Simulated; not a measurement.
# Au6In2, PBE: a self-consistent calculation at fixed positions

Program: an electronic-structure code (development build), plane waves with its own PAW datasets. The cell matches entry 1510500 of the Crystallography Open Database, at 0.982 times its volume per atom.

## Input

Lengths are in Å, energies in eV and positions fractional. Keys for the starting density, mixing and convergence are left out.

```yaml
crystal:
  lattice:
    - [5.8277, 0.0, 0.0]
    - [0.0, 4.716621, 0.0]
    - [0.0, 0.0, 5.136009]
  atoms:
    - { symbol: Au, position: [0.0, 0.5, 0.67] }
    - { symbol: Au, position: [0.5, 0.0, 0.33] }
    - { symbol: In, position: [0.0, 0.0, 0.33] }
    - { symbol: In, position: [0.5, 0.5, 0.67] }
    - { symbol: Au, position: [0.25, 0.0, 0.833] }
    - { symbol: Au, position: [0.75, 0.0, 0.833] }
    - { symbol: Au, position: [0.75, 0.5, 0.167] }
    - { symbol: Au, position: [0.25, 0.5, 0.167] }
kpoints:
  mp_grid: { grid: [3, 4, 4], shift: [0.5, 0.0, 0.5] }
magnetization:
  spin_polarized: false
scf:
  occupations: { method: fermi_dirac }
  lower_state_search: "off"
hamiltonian:
  pseudopotentials: { kind: paw }
  xc: pbe
basis:
  ecutwfc: 420
```

## Result

- Free energy: -90092.1995 eV per cell, -11261.5249 eV per atom (its zero depends on the PAW datasets)
- Energy extrapolated to zero smearing: -90092.1282 eV per cell
- Valence electrons: 140
- k-points at the start of the run: 12
- Spin: not polarised

Electrons near each atom are the smooth valence density's integral over a sphere (radii in Å: Au 1.40, In 1.40). The spheres may overlap, only waves up to 11 Å⁻¹ are summed, and the values aren't ionic charges.

| Atom | Electrons |
|---|---|
| Au 1 | 17.90 |
| Au 2 | 17.90 |
| In 3 | 11.52 |
| In 4 | 11.52 |
| Au 5 | 17.90 |
| Au 6 | 17.90 |
| Au 7 | 17.90 |
| Au 8 | 17.90 |

Long-wave Fourier components of the smooth valence density, as its integral over the cell times exp(-iG·r), in electrons:

| h k l | d, Å | Re | Im |
|---|---|---|---|
| 0 0 1 | 5.136 | 6.30 | 0.00 |
| 1 0 1 | 3.853 | 0.00 | 8.66 |
| 1 0 -1 | 3.853 | 0.00 | -8.66 |
| 1 1 0 | 3.666 | -9.66 | 0.00 |
| 1 -1 0 | 3.666 | -9.66 | 0.00 |
| 0 1 1 | 3.474 | 0.00 | 7.73 |
| 0 1 -1 | 3.474 | 0.00 | -7.73 |
| 1 1 1 | 2.984 | 4.03 | 0.00 |
| 1 1 -1 | 2.984 | 4.03 | 0.00 |
| 1 -1 1 | 2.984 | 4.03 | 0.00 |
| 1 -1 -1 | 2.984 | 4.03 | 0.00 |
| 2 0 0 | 2.914 | -8.14 | 0.00 |
| 0 0 2 | 2.568 | -37.8 | 0.00 |
| 2 0 1 | 2.534 | -35.2 | 0.00 |

This state isn't known to be the ground state.
